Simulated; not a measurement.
# K2Cu2O4, r2SCAN: a self-consistent calculation at fixed positions

Program: an electronic-structure code (development build), plane waves with its own PAW datasets. The cell matches entry 1527505 of the Crystallography Open Database, at 0.976 times its volume per atom.

## Input

Lengths are in Å, energies in eV and positions fractional. Keys for the starting density, mixing and convergence are left out.

```yaml
crystal:
  lattice:
    - [2.16716138, 5.82703576, 0.0]
    - [2.16716138, -5.82703576, 0.0]
    - [0.0, 0.0, -5.37575044]
  atoms:
    - { symbol: K, position: [0.3, 0.7, 0.75] }
    - { symbol: K, position: [0.7, 0.3, 0.25] }
    - { symbol: Cu, position: [0.0, 0.0, 0.75] }
    - { symbol: Cu, position: [0.0, 0.0, 0.25] }
    - { symbol: O, position: [0.106, 0.894, 0.0] }
    - { symbol: O, position: [0.894, 0.106, 0.5] }
    - { symbol: O, position: [0.894, 0.106, 0.0] }
    - { symbol: O, position: [0.106, 0.894, 0.5] }
kpoints:
  mp_grid: { grid: [5, 5, 4], shift: [0.5, 0.5, 0.5] }
magnetization:
  spin_polarized: false
scf:
  occupations: { method: fermi_dirac }
hamiltonian:
  pseudopotentials: { kind: paw }
  xc: r2scan
basis:
  ecutwfc: 500
```

## Result

- Free energy: -18620.6214 eV per cell, -2327.5777 eV per atom (its zero depends on the PAW datasets)
- Energy extrapolated to zero smearing: -18620.6207 eV per cell
- Valence electrons: 80
- k-points at the start of the run: 18
- Spin: not polarised

Electrons near each atom are the smooth valence density's integral over a sphere (radii in Å: K 1.40, Cu 1.40, O 0.95). The spheres may overlap, only waves up to 11 Å⁻¹ are summed, and the values aren't ionic charges.

| Atom | Electrons |
|---|---|
| K 1 | 7.88 |
| K 2 | 7.88 |
| Cu 3 | 19.91 |
| Cu 4 | 19.91 |
| O 5 | 5.66 |
| O 6 | 5.66 |
| O 7 | 5.66 |
| O 8 | 5.66 |

Long-wave Fourier components of the smooth valence density, as its integral over the cell times exp(-iG·r), in electrons:

| h k l | d, Å | Re | Im |
|---|---|---|---|
| 1 -1 0 | 5.827 | 28.1 | 0.00 |
| 0 1 0 | 4.062 | 44.5 | 0.00 |
| 1 0 0 | 4.062 | 44.5 | 0.00 |
| 1 -1 1 | 3.951 | -7.32 | 0.00 |
| 1 -1 -1 | 3.951 | 7.32 | 0.00 |
| 0 1 1 | 3.241 | -10.3 | 0.00 |
| 0 1 -1 | 3.241 | 10.3 | 0.00 |
| 1 0 1 | 3.241 | 10.3 | 0.00 |
| 1 0 -1 | 3.241 | -10.3 | 0.00 |
| 2 -2 0 | 2.913 | 15.5 | 0.00 |
| 1 -2 0 | 2.893 | 28.8 | 0.00 |
| 2 -1 0 | 2.893 | 28.8 | 0.00 |
| 0 0 2 | 2.688 | -19.6 | 0.00 |
| 2 -2 1 | 2.562 | 8.21 | 0.00 |

This state isn't known to be the ground state.
